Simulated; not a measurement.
# Si2Al3Zr2, PBE: a self-consistent calculation at fixed positions

Program: an electronic-structure code (development build), plane waves with its own PAW datasets. The cell is a known structure type with other elements put in, then strained and with its atoms displaced. It was generated, and needn't be a real material.

## Input

Lengths are in Å, energies in eV and positions fractional. Keys for the starting density, mixing and convergence are left out.

```yaml
crystal:
  lattice:
    - [-0.042552, 3.827046, 0.085367]
    - [4.83422, -1.967057, -0.03595]
    - [1.179615, -0.150182, -6.266996]
  atoms:
    - { symbol: Si, position: [0.973727, 0.185934, 0.36518] }
    - { symbol: Si, position: [0.858427, 0.772467, 0.644713] }
    - { symbol: Al, position: [0.300368, 0.679651, 0.841969] }
    - { symbol: Al, position: [0.722222, 0.41215, 0.123139] }
    - { symbol: Zr, position: [0.664124, 0.240238, 0.664424] }
    - { symbol: Zr, position: [0.446806, 0.748382, 0.306065] }
    - { symbol: Al, position: [0.972373, 0.979505, 0.976651] }
kpoints:
  mp_grid: { grid: [5, 4, 3], shift: [0.0, 0.0, 0.0] }
magnetization:
  spin_polarized: false
scf:
  occupations: { method: fermi_dirac }
  lower_state_search: "off"
hamiltonian:
  pseudopotentials: { kind: paw }
  xc: pbe
basis:
  ecutwfc: 420
```

## Result

- Free energy: -11252.0798 eV per cell, -1607.4400 eV per atom (its zero depends on the PAW datasets)
- Energy extrapolated to zero smearing: -11252.0221 eV per cell
- Valence electrons: 41
- k-points at the start of the run: 31
- Spin: not polarised

Electrons near each atom are the smooth valence density's integral over a sphere (radii in Å: Si 1.40, Al 1.40, Zr 1.40). The spheres may overlap, only waves up to 11 Å⁻¹ are summed, and the values aren't ionic charges.

| Atom | Electrons |
|---|---|
| Si 1 | 3.91 |
| Si 2 | 3.96 |
| Al 3 | 2.64 |
| Al 4 | 2.39 |
| Zr 5 | 10.32 |
| Zr 6 | 10.27 |
| Al 7 | 2.38 |

Long-wave Fourier components of the smooth valence density, as its integral over the cell times exp(-iG·r), in electrons:

| h k l | d, Å | Re | Im |
|---|---|---|---|
| 0 0 1 | 6.264 | -7.72 | -0.09 |
| 0 1 0 | 4.731 | 1.25 | 1.00 |
| 0 1 1 | 4.159 | 9.15 | 2.36 |
| 1 -1 0 | 3.562 | -6.95 | 4.17 |
| 1 0 0 | 3.528 | -7.19 | 5.60 |
| 0 1 -1 | 3.481 | -9.74 | 0.92 |
| 1 -1 -1 | 3.254 | -6.12 | 1.30 |
| 0 0 2 | 3.132 | -7.92 | -1.28 |
| 1 0 1 | 3.111 | -3.31 | -0.10 |
| 1 0 -1 | 3.039 | 8.77 | -4.95 |
| 1 -1 1 | 2.960 | 10.9 | -3.31 |
| 0 1 2 | 2.864 | -7.00 | -1.58 |
| 1 -1 -2 | 2.492 | 8.83 | -4.61 |
| 1 -2 0 | 2.450 | 5.68 | -2.82 |

This state isn't known to be the ground state.
